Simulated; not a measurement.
# La2Ni2O6, r2SCAN +U: a self-consistent calculation at fixed positions

Program: an electronic-structure code (development build), plane waves with its own PAW datasets. The cell matches entry 1000307 of the Crystallography Open Database, at 1.046 times its volume per atom.

## Input

Lengths are in Å, energies in eV and positions fractional. Keys for the starting density, mixing and convergence are left out.

```yaml
crystal:
  lattice:
    - [2.76833995, 1.59830197, 4.43360798]
    - [-2.76833995, 1.59830197, 4.43360798]
    - [0.0, -3.19660394, 4.43360798]
  atoms:
    - { symbol: La, position: [0.25, 0.25, 0.25] }
    - { symbol: La, position: [0.75, 0.75, 0.75] }
    - { symbol: Ni, position: [0.0, 0.0, 0.0], spin: 2.0 }
    - { symbol: Ni, position: [0.5, 0.5, 0.5], spin: -2.0 }
    - { symbol: O, position: [0.7968, 0.7032, 0.25] }
    - { symbol: O, position: [0.25, 0.7968, 0.7032] }
    - { symbol: O, position: [0.7032, 0.25, 0.7968] }
    - { symbol: O, position: [0.2032, 0.2968, 0.75] }
    - { symbol: O, position: [0.75, 0.2032, 0.2968] }
    - { symbol: O, position: [0.2968, 0.75, 0.2032] }
kpoints:
  mp_grid: { grid: [4, 4, 4], shift: [0.5, 0.5, 0.5] }
magnetization:
  spin_polarized: true
scf:
  occupations: { method: methfessel_paxton, width: 0.046 }
hamiltonian:
  pseudopotentials: { kind: paw }
  xc: r2scan
  hubbard: { projectors: atomic, sites: [{ species: Ni, l: d, u_eff: 1.34 }] }
basis:
  ecutwfc: 500
```

## Result

- Free energy: -27639.5852 eV per cell, -2763.9585 eV per atom (its zero depends on the PAW datasets)
- Energy extrapolated to zero smearing: -27639.5854 eV per cell
- Valence electrons: 94
- k-points at the start of the run: 12
- Spin: collinear
- Total spin moment of the cell: about -2.0 μB

Electrons near each atom are the smooth valence density's integral over a sphere (radii in Å: La 1.40, Ni 1.38, O 0.95). The spheres may overlap, only waves up to 11 Å⁻¹ are summed, and the values aren't ionic charges. The spin moments are the program's own, from other spheres that don't overlap.

| Atom | Electrons | Spin moment, μB |
|---|---|---|
| La 1 | 8.08 | 0.00 |
| La 2 | 8.08 | 0.00 |
| Ni 3 | 18.30 | -1.12 |
| Ni 4 | 18.30 | -1.12 |
| O 5 | 5.70 | 0.05 |
| O 6 | 5.70 | 0.05 |
| O 7 | 5.70 | 0.05 |
| O 8 | 5.70 | 0.05 |
| O 9 | 5.70 | 0.05 |
| O 10 | 5.70 | 0.05 |

Long-wave Fourier components of the smooth valence density, as its integral over the cell times exp(-iG·r), in electrons:

| h k l | d, Å | Re | Im |
|---|---|---|---|
| 0 1 1 | 3.889 | 27.6 | 0.00 |
| 1 1 0 | 3.889 | 27.6 | 0.00 |
| 1 0 1 | 3.889 | 27.6 | 0.00 |
| 0 1 -1 | 2.768 | 23.4 | 0.00 |
| 1 0 -1 | 2.768 | 23.4 | 0.00 |
| 1 -1 0 | 2.768 | 23.4 | 0.00 |
| 1 2 1 | 2.732 | 24.5 | 0.00 |
| 1 1 2 | 2.732 | 24.5 | 0.00 |
| 2 1 1 | 2.732 | 24.5 | 0.00 |
| 0 2 1 | 2.348 | -8.42 | 0.00 |
| 1 2 0 | 2.348 | 8.42 | 0.00 |
| 2 0 1 | 2.348 | 8.42 | 0.00 |
| 0 1 2 | 2.348 | 8.42 | 0.00 |
| 1 0 2 | 2.348 | -8.42 | 0.00 |

This state isn't known to be the ground state.
